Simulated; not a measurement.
# Zr, PBE: a self-consistent calculation at fixed positions

Program: an electronic-structure code (development build), plane waves with its own PAW datasets. The system is an isolated atom, molecule or cluster in a periodic box.

## Input

Lengths are in Å, energies in eV and positions fractional. Keys for the starting density, mixing and convergence are left out.

```yaml
crystal:
  lattice:
    - [10.399984, 0.0, 0.0]
    - [0.0, 10.184735, 0.0]
    - [0.0, 0.0, 9.89048]
  atoms:
    - { symbol: Zr, position: [0.5, 0.5, 0.5], spin: 2.0 }
kpoints:
  mp_grid: { grid: [1, 1, 1], shift: [0.0, 0.0, 0.0] }
magnetization:
  spin_polarized: true
scf:
  occupations: { method: fermi_dirac }
hamiltonian:
  pseudopotentials: { kind: paw }
  xc: pbe
basis:
  ecutwfc: 420
```

## Result

- Free energy: -4177.6828 eV per cell, -4177.6828 eV per atom (its zero depends on the PAW datasets)
- Energy extrapolated to zero smearing: -4177.6033 eV per cell
- Valence electrons: 12
- k-points at the start of the run: 1 (the crystal's symmetry wasn't imposed)
- Spin: collinear
- Total spin moment of the cell: about 3.5 μB

Electrons near each atom are the smooth valence density's integral over a sphere (radii in Å: Zr 1.40). The spheres may overlap, only waves up to 11 Å⁻¹ are summed, and the values aren't ionic charges. The spin moments are the program's own, from other spheres that don't overlap.

| Atom | Electrons | Spin moment, μB |
|---|---|---|
| Zr 1 | 9.92 | 3.54 |

Long-wave Fourier components of the smooth valence density, as its integral over the cell times exp(-iG·r), in electrons:

| h k l | d, Å | Re | Im |
|---|---|---|---|
| 1 0 0 | 10.400 | -11.1 | 0.00 |
| 0 1 0 | 10.185 | -11.1 | 0.00 |
| 0 0 1 | 9.890 | -11.0 | 0.00 |
| 1 1 0 | 7.277 | 10.3 | 0.00 |
| 1 -1 0 | 7.277 | 10.3 | 0.00 |
| 1 0 1 | 7.167 | 10.2 | 0.00 |
| 1 0 -1 | 7.167 | 10.3 | 0.00 |
| 0 1 1 | 7.095 | 10.2 | 0.00 |
| 0 1 -1 | 7.095 | 10.2 | 0.00 |
| 1 1 1 | 5.861 | -9.58 | 0.00 |
| 1 1 -1 | 5.861 | -9.55 | 0.00 |
| 1 -1 1 | 5.861 | -9.58 | 0.00 |
| 1 -1 -1 | 5.861 | -9.55 | 0.00 |
| 2 0 0 | 5.200 | 9.11 | 0.00 |

This state isn't known to be the ground state.
